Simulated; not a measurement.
# TmRh2Ge2, PBE: a self-consistent calculation at fixed positions

Program: an electronic-structure code (development build), plane waves with its own PAW datasets. The cell is strained, with displaced atoms. It was generated, and needn't be a real material.

## Input

Lengths are in Å, energies in eV and positions fractional. Keys for the starting density, mixing and convergence are left out.

```yaml
crystal:
  lattice:
    - [-0.022033, 4.136593, 0.108016]
    - [3.991085, -0.022033, -0.071904]
    - [2.074154, 1.922638, -4.764528]
  atoms:
    - { symbol: Tm, position: [0.011884, 0.079555, 0.966855] }
    - { symbol: Rh, position: [0.763346, 0.222384, 0.534468] }
    - { symbol: Rh, position: [0.244832, 0.795688, 0.535466] }
    - { symbol: Ge, position: [0.36551, 0.376164, 0.243171] }
    - { symbol: Ge, position: [0.618439, 0.644321, 0.732588] }
kpoints:
  mp_grid: { grid: [5, 5, 4], shift: [0.0, 0.0, 0.5] }
magnetization:
  spin_polarized: false
scf:
  occupations: { method: fermi_dirac }
  lower_state_search: "off"
hamiltonian:
  pseudopotentials: { kind: paw }
  xc: pbe
basis:
  ecutwfc: 420
```

## Result

- Free energy: -34308.3318 eV per cell, -6861.6664 eV per atom (its zero depends on the PAW datasets)
- Energy extrapolated to zero smearing: -34308.1358 eV per cell
- Valence electrons: 85
- k-points at the start of the run: 50
- Spin: not polarised

Electrons near each atom are the smooth valence density's integral over a sphere (radii in Å: Tm 1.40, Rh 1.40, Ge 1.40). The spheres may overlap, only waves up to 11 Å⁻¹ are summed, and the values aren't ionic charges.

| Atom | Electrons |
|---|---|
| Tm 1 | 21.01 |
| Rh 2 | 16.92 |
| Rh 3 | 16.94 |
| Ge 4 | 13.58 |
| Ge 5 | 14.34 |

Long-wave Fourier components of the smooth valence density, as its integral over the cell times exp(-iG·r), in electrons:

| h k l | d, Å | Re | Im |
|---|---|---|---|
| 0 0 1 | 4.775 | -9.27 | 10.1 |
| 1 0 0 | 3.869 | 3.98 | -2.16 |
| 0 1 1 | 3.729 | -4.37 | -3.68 |
| 1 0 1 | 3.720 | 1.34 | 0.81 |
| 0 1 0 | 3.634 | 6.75 | -7.78 |
| 1 -1 0 | 2.883 | 12.9 | 7.94 |
| 1 1 1 | 2.857 | 13.7 | 1.76 |
| 1 0 -1 | 2.590 | 25.7 | -4.56 |
| 1 -1 -1 | 2.541 | 31.1 | 7.39 |
| 0 1 2 | 2.533 | 30.2 | -2.14 |
| 1 1 0 | 2.464 | 27.8 | -8.98 |
| 1 0 2 | 2.458 | 26.3 | 6.78 |
| 0 1 -1 | 2.445 | 19.5 | -11.5 |
| 1 1 2 | 2.439 | 28.4 | -10.8 |

This state isn't known to be the ground state.
